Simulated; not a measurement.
# Sc2Si2C7, r2SCAN: a self-consistent calculation at fixed positions

Program: an electronic-structure code (development build), plane waves with its own PAW datasets. The cell is a known structure type with other elements put in, then strained and with its atoms displaced. It was generated, and needn't be a real material.

## Input

Lengths are in Å, energies in eV and positions fractional. Keys for the starting density, mixing and convergence are left out.

```yaml
crystal:
  lattice:
    - [3.13693, 4.195827, -0.04637]
    - [3.119933, -4.182832, -0.015395]
    - [1.070446, 0.018798, -4.483456]
  atoms:
    - { symbol: Sc, position: [0.301853, 0.701388, 0.505024] }
    - { symbol: Sc, position: [0.706115, 0.301219, 0.493134] }
    - { symbol: Si, position: [0.220244, 0.219572, 0.062486] }
    - { symbol: Si, position: [0.777549, 0.779052, 0.92974] }
    - { symbol: C, position: [0.995418, 0.999069, 0.002367] }
    - { symbol: C, position: [0.400051, 0.401111, 0.763298] }
    - { symbol: C, position: [0.601481, 0.598602, 0.234431] }
    - { symbol: C, position: [0.398396, 0.099421, 0.265174] }
    - { symbol: C, position: [0.90431, 0.595485, 0.727906] }
    - { symbol: C, position: [0.599762, 0.897487, 0.7266] }
    - { symbol: C, position: [0.098985, 0.409927, 0.2677] }
kpoints:
  mp_grid: { grid: [4, 4, 4], shift: [0.5, 0.5, 0.0] }
magnetization:
  spin_polarized: false
scf:
  occupations: { method: methfessel_paxton, width: 0.1167 }
  lower_state_search: "off"
hamiltonian:
  pseudopotentials: { kind: paw }
  xc: r2scan
basis:
  ecutwfc: 500
```

## Result

- Free energy: -7292.1018 eV per cell, -662.9183 eV per atom (its zero depends on the PAW datasets)
- Energy extrapolated to zero smearing: -7292.1013 eV per cell
- Valence electrons: 58
- k-points at the start of the run: 32
- Spin: not polarised

Electrons near each atom are the smooth valence density's integral over a sphere (radii in Å: Sc 1.40, Si 1.40, C 1.06). The spheres may overlap, only waves up to 11 Å⁻¹ are summed, and the values aren't ionic charges.

| Atom | Electrons |
|---|---|
| Sc 1 | 10.61 |
| Sc 2 | 10.55 |
| Si 3 | 7.17 |
| Si 4 | 7.20 |
| C 5 | 4.40 |
| C 6 | 3.97 |
| C 7 | 3.96 |
| C 8 | 3.88 |
| C 9 | 3.89 |
| C 10 | 3.92 |
| C 11 | 3.87 |

Long-wave Fourier components of the smooth valence density, as its integral over the cell times exp(-iG·r), in electrons:

| h k l | d, Å | Re | Im |
|---|---|---|---|
| 1 0 0 | 4.922 | -6.17 | 0.17 |
| 0 1 0 | 4.911 | -6.66 | 0.22 |
| 0 0 1 | 4.473 | -10.2 | -0.06 |
| 1 -1 0 | 4.189 | -3.71 | 0.26 |
| 1 0 1 | 3.699 | 3.43 | -0.17 |
| 0 1 1 | 3.675 | 2.69 | -0.17 |
| 1 -1 1 | 3.069 | 15.9 | -0.03 |
| 1 -1 -1 | 3.046 | 16.7 | -0.33 |
| 1 1 0 | 3.036 | 4.90 | -0.32 |
| 0 1 -1 | 3.031 | 10.7 | -0.16 |
| 1 0 -1 | 3.022 | 9.62 | -0.09 |
| 1 1 1 | 2.853 | -14.9 | 0.29 |
| 2 -1 0 | 2.539 | 7.67 | -0.25 |
| 1 -2 0 | 2.535 | 8.53 | -0.03 |

This state isn't known to be the ground state.
